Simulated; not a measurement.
# IH4, PBE: a self-consistent calculation at fixed positions

Program: an electronic-structure code (development build), plane waves with its own PAW datasets. The system is an isolated atom, molecule or cluster in a periodic box.

## Input

Lengths are in Å, energies in eV and positions fractional. Keys for the starting density, mixing and convergence are left out.

```yaml
crystal:
  lattice:
    - [11.984234, 0.0, 0.0]
    - [0.0, 11.984234, 0.0]
    - [0.0, 0.0, 11.984234]
  atoms:
    - { symbol: I, position: [0.5, 0.5, 0.5] }
    - { symbol: H, position: [0.579428346, 0.579428346, 0.579428346] }
    - { symbol: H, position: [0.579428346, 0.420571654, 0.420571654] }
    - { symbol: H, position: [0.420571654, 0.579428346, 0.420571654] }
    - { symbol: H, position: [0.420571654, 0.420571654, 0.579428346] }
kpoints:
  mp_grid: { grid: [1, 1, 1], shift: [0.0, 0.0, 0.0] }
magnetization:
  spin_polarized: false
scf:
  occupations: { method: fermi_dirac }
  lower_state_search: "off"
hamiltonian:
  pseudopotentials: { kind: paw }
  xc: pbe
total_charge: 1
basis:
  ecutwfc: 420
```

## Result

- Free energy: -7560.8174 eV per cell, -1512.1635 eV per atom (its zero depends on the PAW datasets)
- Energy extrapolated to zero smearing: -7560.7390 eV per cell
- Valence electrons: 20
- k-points at the start of the run: 1
- Spin: not polarised

Electrons near each atom are the smooth valence density's integral over a sphere (radii in Å: I 1.40, H 0.66). The spheres may overlap, only waves up to 11 Å⁻¹ are summed, and the values aren't ionic charges.

| Atom | Electrons |
|---|---|
| I 1 | 15.31 |
| H 2 | 0.66 |
| H 3 | 0.66 |
| H 4 | 0.66 |
| H 5 | 0.66 |

Long-wave Fourier components of the smooth valence density, as its integral over the cell times exp(-iG·r), in electrons:

| h k l | d, Å | Re | Im |
|---|---|---|---|
| 0 0 1 | 11.984 | -18.9 | 0.00 |
| 0 1 0 | 11.984 | -18.9 | 0.00 |
| 1 0 0 | 11.984 | -18.9 | 0.00 |
| 0 1 1 | 8.474 | 17.8 | 0.00 |
| 0 1 -1 | 8.474 | 17.8 | 0.00 |
| 1 0 1 | 8.474 | 17.8 | 0.00 |
| 1 0 -1 | 8.474 | 17.8 | 0.00 |
| 1 1 0 | 8.474 | 17.8 | 0.00 |
| 1 -1 0 | 8.474 | 17.8 | 0.00 |
| 1 1 1 | 6.919 | -16.9 | -0.43 |
| 1 1 -1 | 6.919 | -16.9 | 0.43 |
| 1 -1 1 | 6.919 | -16.9 | 0.43 |
| 1 -1 -1 | 6.919 | -16.9 | -0.43 |
| 0 0 2 | 5.992 | 15.9 | 0.00 |

This state isn't known to be the ground state.
